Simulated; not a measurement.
# NiO6Sr2, r2SCAN: a self-consistent calculation at fixed positions

Program: an electronic-structure code (development build), plane waves with its own PAW datasets. The cell is a crystal's, with a point defect. It was generated, and needn't be a real material.

## Input

Lengths are in Å, energies in eV and positions fractional. Keys for the starting density, mixing and convergence are left out.

```yaml
crystal:
  lattice:
    - [-0.002086, 5.650428, 0.041333]
    - [5.563406, -0.002086, 0.038223]
    - [2.753371, 2.794662, -3.985932]
  atoms:
    - { symbol: Ni, position: [0.994566, 0.004407, 0.005884], spin: 2.0 }
    - { symbol: O, position: [0.221246, 0.283946, 0.009203] }
    - { symbol: O, position: [0.275836, 0.765522, 0.018728] }
    - { symbol: O, position: [0.767096, 0.716148, 0.005244] }
    - { symbol: O, position: [0.715804, 0.222, 0.002574] }
    - { symbol: O, position: [0.249776, 0.248376, 0.503037] }
    - { symbol: O, position: [0.738582, 0.733391, 0.527678] }
    - { symbol: Sr, position: [0.753968, 0.253944, 0.493882] }
    - { symbol: Sr, position: [0.251018, 0.757489, 0.485366] }
kpoints:
  mp_grid: { grid: [4, 4, 5], shift: [0.0, 0.0, 0.0] }
magnetization:
  spin_polarized: true
scf:
  occupations: { method: methfessel_paxton, width: 0.1126 }
hamiltonian:
  pseudopotentials: { kind: paw }
  xc: r2scan
total_charge: 1
basis:
  ecutwfc: 500
```

## Result

- Free energy: -16367.1915 eV per cell, -1818.5768 eV per atom (its zero depends on the PAW datasets)
- Energy extrapolated to zero smearing: -16367.1918 eV per cell
- Valence electrons: 73
- k-points at the start of the run: 42
- Spin: collinear
- Total spin moment of the cell: about -5.0 μB

Electrons near each atom are the smooth valence density's integral over a sphere (radii in Å: Ni 1.38, O 0.95, Sr 1.40). The spheres may overlap, only waves up to 11 Å⁻¹ are summed, and the values aren't ionic charges. The spin moments are the program's own, from other spheres that don't overlap.

| Atom | Electrons | Spin moment, μB |
|---|---|---|
| Ni 1 | 17.65 | 0.76 |
| O 2 | 5.33 | -0.90 |
| O 3 | 5.32 | -0.96 |
| O 4 | 5.32 | -0.94 |
| O 5 | 5.34 | -0.88 |
| O 6 | 5.33 | -0.88 |
| O 7 | 5.31 | -0.97 |
| Sr 8 | 7.94 | 0.01 |
| Sr 9 | 7.94 | 0.01 |

Long-wave Fourier components of the smooth valence density, as its integral over the cell times exp(-iG·r), in electrons:

| h k l | d, Å | Re | Im |
|---|---|---|---|
| 1 0 0 | 4.657 | 14.8 | 0.51 |
| 0 1 0 | 4.606 | 14.3 | -0.43 |
| 1 0 1 | 4.593 | 13.4 | 0.06 |
| 0 1 1 | 4.548 | 14.9 | -0.92 |
| 0 0 1 | 4.025 | 12.8 | -1.52 |
| 1 -1 0 | 3.966 | 12.1 | 0.94 |
| 1 1 1 | 3.962 | 12.1 | -0.56 |
| 1 1 0 | 2.852 | 13.0 | -0.93 |
| 1 -1 -1 | 2.826 | 12.6 | 0.46 |
| 2 0 1 | 2.825 | 14.3 | 0.38 |
| 1 -1 1 | 2.824 | 12.9 | 2.64 |
| 1 1 2 | 2.796 | 12.3 | 0.55 |
| 0 2 1 | 2.781 | 14.1 | -0.84 |
| 1 0 -1 | 2.438 | 13.0 | 0.97 |

This state isn't known to be the ground state.
